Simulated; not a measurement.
# Ba4Au4Sb4, r2SCAN: a self-consistent calculation at fixed positions

Program: an electronic-structure code (development build), plane waves with its own PAW datasets. The cell is a slab in vacuum. It was generated, and needn't be a real material.

## Input

Lengths are in Å, energies in eV and positions fractional. Keys for the starting density, mixing and convergence are left out.

```yaml
crystal:
  lattice:
    - [4.689123, 0.0, 0.0]
    - [2.331998, 4.078354, 0.0]
    - [0.0, 0.0, 29.922862]
  atoms:
    - { symbol: Ba, position: [0.00902, 0.996838, 0.113343] }
    - { symbol: Ba, position: [0.023698, 0.995951, 0.424161] }
    - { symbol: Ba, position: [0.998999, 0.998066, 0.269253] }
    - { symbol: Ba, position: [0.022838, 0.985424, 0.57887] }
    - { symbol: Au, position: [0.32177, 0.323093, 0.191782] }
    - { symbol: Au, position: [0.355151, 0.308052, 0.501302] }
    - { symbol: Au, position: [0.671824, 0.673301, 0.041044] }
    - { symbol: Au, position: [0.688566, 0.658589, 0.345917] }
    - { symbol: Sb, position: [0.331841, 0.332629, 0.038109] }
    - { symbol: Sb, position: [0.334256, 0.345096, 0.349526] }
    - { symbol: Sb, position: [0.670439, 0.67086, 0.191499] }
    - { symbol: Sb, position: [0.658687, 0.672946, 0.498576] }
kpoints:
  mp_grid: { grid: [5, 5, 1], shift: [0.0, 0.0, 0.0] }
magnetization:
  spin_polarized: false
scf:
  occupations: { method: cold, width: 0.1162 }
  lower_state_search: "off"
hamiltonian:
  pseudopotentials: { kind: paw }
  xc: r2scan
basis:
  ecutwfc: 500
```

## Result

- Free energy: -102518.1236 eV per cell, -8543.1770 eV per atom (its zero depends on the PAW datasets)
- Energy extrapolated to zero smearing: -102518.1198 eV per cell
- Valence electrons: 176
- k-points at the start of the run: 13
- Spin: not polarised

Electrons near each atom are the smooth valence density's integral over a sphere (radii in Å: Ba 1.40, Au 1.40, Sb 1.40). The spheres may overlap, only waves up to 11 Å⁻¹ are summed, and the values aren't ionic charges.

| Atom | Electrons |
|---|---|
| Ba 1 | 7.37 |
| Ba 2 | 7.38 |
| Ba 3 | 7.36 |
| Ba 4 | 7.32 |
| Au 5 | 17.95 |
| Au 6 | 17.97 |
| Au 7 | 17.88 |
| Au 8 | 17.95 |
| Sb 9 | 13.14 |
| Sb 10 | 13.28 |
| Sb 11 | 13.27 |
| Sb 12 | 13.28 |

Long-wave Fourier components of the smooth valence density, as its integral over the cell times exp(-iG·r), in electrons:

| h k l | d, Å | Re | Im |
|---|---|---|---|
| 0 0 1 | 29.923 | -19.5 | -83.6 |
| 0 0 2 | 14.961 | 29.4 | -14.1 |
| 0 0 3 | 9.974 | -9.99 | -15.0 |
| 0 0 4 | 7.481 | 20.8 | -20.9 |
| 0 0 5 | 5.985 | 6.07 | 5.87 |
| 0 0 6 | 4.987 | 50.3 | -54.0 |
| 0 0 7 | 4.275 | -52.3 | -49.4 |
| 0 1 0 | 4.078 | -27.3 | 0.03 |
| 1 0 0 | 4.071 | -28.9 | -0.24 |
| 1 1 0 | 4.060 | -33.7 | -0.49 |
| 0 1 1 | 4.041 | -2.64 | 20.5 |
| 0 1 -1 | 4.041 | -4.09 | -13.1 |
| 1 0 1 | 4.034 | 0.67 | 17.3 |
| 1 0 -1 | 4.034 | -1.70 | -11.1 |

This state isn't known to be the ground state.
